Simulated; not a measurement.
# ScB12, a composed functional: a self-consistent calculation at fixed positions

Program: an electronic-structure code (development build), plane waves with its own PAW datasets. The cell is a slab in vacuum. It was generated, and needn't be a real material.

## Input

Lengths are in Å, energies in eV and positions fractional. Keys for the starting density, mixing and convergence are left out.

```yaml
crystal:
  lattice:
    - [5.223783, 0.0, 0.0]
    - [-0.016548, -5.217012, 0.0]
    - [0.0, 0.0, 19.67990038]
  atoms:
    - { symbol: Sc, position: [0.056869, 0.930884, 0.44021757] }
    - { symbol: B, position: [0.741256, 0.212848, 0.51382185] }
    - { symbol: B, position: [0.424537, 0.235011, 0.50118398] }
    - { symbol: B, position: [0.410301, 0.553307, 0.49533533] }
    - { symbol: B, position: [0.759132, 0.599063, 0.49223459] }
    - { symbol: B, position: [0.947595, 0.115401, 0.55721856] }
    - { symbol: B, position: [0.951424, 0.751749, 0.56461334] }
    - { symbol: B, position: [0.228192, 0.778388, 0.56808725] }
    - { symbol: B, position: [0.195062, 0.074975, 0.56508998] }
    - { symbol: B, position: [0.620018, 0.718316, 0.43939998] }
    - { symbol: B, position: [0.916257, 0.412772, 0.44232006] }
    - { symbol: B, position: [0.275361, 0.393894, 0.43191276] }
    - { symbol: B, position: [0.580508, 0.126331, 0.43756379] }
kpoints:
  mp_grid: { grid: [4, 4, 1], shift: [0.5, 0.5, 0.0] }
magnetization:
  spin_polarized: false
scf:
  occupations: { method: fermi_dirac }
  lower_state_search: "off"
hamiltonian:
  pseudopotentials: { kind: paw }
  xc: { exchange: r2scan, correlation: pbe }
efield:
  axis: 3
  dipole_correction: true
  amplitude: -0.199
basis:
  ecutwfc: 500
```

## Result

- Free energy: -4006.3564 eV per cell, -308.1813 eV per atom (its zero depends on the PAW datasets)
- Energy extrapolated to zero smearing: -4006.2950 eV per cell
- Valence electrons: 47
- k-points at the start of the run: 8
- Spin: not polarised

Electrons near each atom are the smooth valence density's integral over a sphere (radii in Å: Sc 1.40, B 1.15). The spheres may overlap, only waves up to 11 Å⁻¹ are summed, and the values aren't ionic charges.

| Atom | Electrons |
|---|---|
| Sc 1 | 9.42 |
| B 2 | 3.50 |
| B 3 | 3.60 |
| B 4 | 3.33 |
| B 5 | 3.72 |
| B 6 | 3.77 |
| B 7 | 3.06 |
| B 8 | 3.29 |
| B 9 | 3.67 |
| B 10 | 3.14 |
| B 11 | 2.89 |
| B 12 | 2.95 |
| B 13 | 2.92 |

Long-wave Fourier components of the smooth valence density, as its integral over the cell times exp(-iG·r), in electrons:

| h k l | d, Å | Re | Im |
|---|---|---|---|
| 0 0 1 | 19.680 | -43.5 | -3.70 |
| 0 0 2 | 9.840 | 34.3 | 6.57 |
| 0 0 3 | 6.560 | -21.8 | -8.10 |
| 1 0 0 | 5.224 | 7.54 | -2.16 |
| 0 1 0 | 5.217 | 6.21 | 1.08 |
| 1 0 1 | 5.049 | -6.08 | 1.88 |
| 1 0 -1 | 5.049 | -7.34 | 1.63 |
| 0 1 1 | 5.043 | -5.62 | -0.84 |
| 0 1 -1 | 5.043 | -5.41 | -0.85 |
| 0 0 4 | 4.920 | 9.36 | 8.21 |
| 1 0 2 | 4.614 | 3.39 | -0.67 |
| 1 0 -2 | 4.614 | 5.42 | -0.65 |
| 0 1 2 | 4.609 | 3.59 | 0.33 |
| 0 1 -2 | 4.609 | 3.61 | 0.07 |

This state isn't known to be the ground state.
